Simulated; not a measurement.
# NaScO2, r2SCAN: a self-consistent calculation at fixed positions

Program: an electronic-structure code (development build), plane waves with its own PAW datasets. The cell is strained, with displaced atoms. It was generated, and needn't be a real material. It carries a charge of +1 e.

## Input

Lengths are in Å, energies in eV and positions fractional. Keys for the starting density, mixing and convergence are left out.

```yaml
crystal:
  lattice:
    - [3.21852, -0.007964, 0.024349]
    - [-1.616157, 2.763287, -0.02809]
    - [0.046308, -1.871014, 5.658904]
  atoms:
    - { symbol: Na, position: [0.50672, 0.985509, 0.500905], spin: 0.25 }
    - { symbol: Sc, position: [0.988685, 0.997185, 0.997332], spin: 0.25 }
    - { symbol: O, position: [0.269768, 0.529664, 0.784027], spin: 0.25 }
    - { symbol: O, position: [0.715953, 0.489161, 0.21213], spin: 0.25 }
kpoints:
  mp_grid: { grid: [7, 7, 3], shift: [0.5, 0.5, 0.5] }
magnetization:
  spin_polarized: true
scf:
  occupations: { method: fermi_dirac, width: 0.0481 }
hamiltonian:
  pseudopotentials: { kind: paw }
  xc: r2scan
basis:
  ecutwfc: 500
total_charge: 1.0
```

## Result

- Free energy: -4778.8583 eV per cell, -1194.7146 eV per atom (its zero depends on the PAW datasets)
- Energy extrapolated to zero smearing: -4778.8488 eV per cell
- Valence electrons: 31
- k-points at the start of the run: 74
- Spin: collinear
- Total spin moment of the cell: about 1.0 μB

Electrons near each atom are the smooth valence density's integral over a sphere (radii in Å: Na 1.40, Sc 1.40, O 0.95). The spheres may overlap, only waves up to 11 Å⁻¹ are summed, and the values aren't ionic charges. The spin moments are the program's own, from other spheres that don't overlap.

| Atom | Electrons | Spin moment, μB |
|---|---|---|
| Na 1 | 8.31 | 0.00 |
| Sc 2 | 9.53 | -0.05 |
| O 3 | 5.52 | 0.50 |
| O 4 | 5.51 | 0.52 |

Long-wave Fourier components of the smooth valence density, as the integral over the cell of the density times exp(-iG·r), in electrons:

| h k l | d, Å | Re | Im |
|---|---|---|---|
| 0 0 1 | 5.647 | 3.37 | 0.23 |
| 0 0 2 | 2.824 | 4.75 | -0.06 |
| 1 0 0 | 2.741 | -2.15 | 0.61 |
| 1 -1 0 | 2.741 | -0.30 | 1.20 |
| 0 1 -1 | 2.728 | -1.52 | -0.55 |
| 1 -1 1 | 2.661 | 4.07 | -1.40 |
| 1 0 -1 | 2.631 | 3.79 | -0.19 |
| 0 1 0 | 2.615 | 3.82 | 1.15 |
| 1 0 1 | 2.328 | 17.5 | 0.53 |
| 0 1 -2 | 2.324 | 17.6 | -0.04 |
| 1 -1 -1 | 2.308 | 17.7 | 0.08 |
| 1 -1 2 | 2.172 | -4.27 | 0.80 |
| 1 0 -2 | 2.139 | -3.03 | 0.31 |
| 0 1 1 | 2.128 | -3.45 | -0.21 |

This state isn't known to be the ground state.
